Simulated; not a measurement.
# Li2La2Ti2O8, r2SCAN: a self-consistent calculation at fixed positions

Program: an electronic-structure code (development build), plane waves with its own PAW datasets. The cell is a slab in vacuum. It was generated, and needn't be a real material.

## Input

Lengths are in Å, energies in eV and positions fractional. Keys for the starting density, mixing and convergence are left out.

```yaml
crystal:
  lattice:
    - [12.072493, 0.0, 0.0]
    - [-0.190752, 3.820916, 0.0]
    - [0.0, 0.0, 14.32455]
  atoms:
    - { symbol: Li, position: [0.018093, 0.006181, 0.188304] }
    - { symbol: Li, position: [0.002257, 0.507023, 0.061865] }
    - { symbol: La, position: [0.385109, 0.996311, 0.061722] }
    - { symbol: La, position: [0.630387, 0.477151, 0.190137] }
    - { symbol: Ti, position: [0.798763, 0.9977, 0.063893] }
    - { symbol: Ti, position: [0.223079, 0.463288, 0.19135] }
    - { symbol: O, position: [0.776394, 0.00948, 0.187064] }
    - { symbol: O, position: [0.760947, 0.49795, 0.066086] }
    - { symbol: O, position: [0.244054, 0.498203, 0.061476] }
    - { symbol: O, position: [0.258288, 0.993192, 0.185135] }
    - { symbol: O, position: [0.588552, 0.005941, 0.059521] }
    - { symbol: O, position: [0.43367, 0.48525, 0.19188] }
    - { symbol: O, position: [0.943835, 0.997611, 0.066207] }
    - { symbol: O, position: [0.077195, 0.472207, 0.188769] }
kpoints:
  mp_grid: { grid: [2, 5, 1], shift: [0.5, 0.5, 0.0] }
magnetization:
  spin_polarized: false
scf:
  occupations: { method: cold, width: 0.0101 }
  lower_state_search: "off"
hamiltonian:
  pseudopotentials: { kind: paw }
  xc: r2scan
basis:
  ecutwfc: 500
```

## Result

- Free energy: -22514.4232 eV per cell, -1608.1731 eV per atom (its zero depends on the PAW datasets)
- Energy extrapolated to zero smearing: -22514.4232 eV per cell
- Valence electrons: 100
- k-points at the start of the run: 5
- Spin: not polarised

Electrons near each atom are the smooth valence density's integral over a sphere (radii in Å: Li 1.40, La 1.40, Ti 1.40, O 0.95). The spheres may overlap, only waves up to 11 Å⁻¹ are summed, and the values aren't ionic charges.

| Atom | Electrons |
|---|---|
| Li 1 | 3.17 |
| Li 2 | 2.96 |
| La 3 | 8.17 |
| La 4 | 8.17 |
| Ti 5 | 12.17 |
| Ti 6 | 11.97 |
| O 7 | 5.71 |
| O 8 | 5.75 |
| O 9 | 5.67 |
| O 10 | 5.76 |
| O 11 | 5.56 |
| O 12 | 5.58 |
| O 13 | 5.77 |
| O 14 | 5.75 |

Long-wave Fourier components of the smooth valence density, as the integral over the cell of the density times exp(-iG·r), in electrons:

| h k l | d, Å | Re | Im |
|---|---|---|---|
| 0 0 1 | 14.325 | 63.3 | -64.2 |
| 1 0 0 | 12.057 | -1.80 | -0.05 |
| 1 0 1 | 9.225 | -5.58 | 6.38 |
| 1 0 -1 | 9.225 | 4.53 | 4.04 |
| 0 0 2 | 7.162 | -0.93 | -64.2 |
| 1 0 2 | 6.158 | 1.36 | 13.0 |
| 1 0 -2 | 6.158 | 0.32 | 13.3 |
| 2 0 0 | 6.029 | -20.8 | 2.67 |
| 2 0 1 | 5.557 | -16.4 | 21.3 |
| 2 0 -1 | 5.557 | -9.16 | -6.81 |
| 0 0 3 | 4.775 | -22.1 | -21.2 |
| 2 0 2 | 4.612 | 3.76 | 27.0 |
| 2 0 -2 | 4.612 | -0.72 | -0.91 |
| 1 0 3 | 4.439 | 12.3 | 9.28 |

This state isn't known to be the ground state.
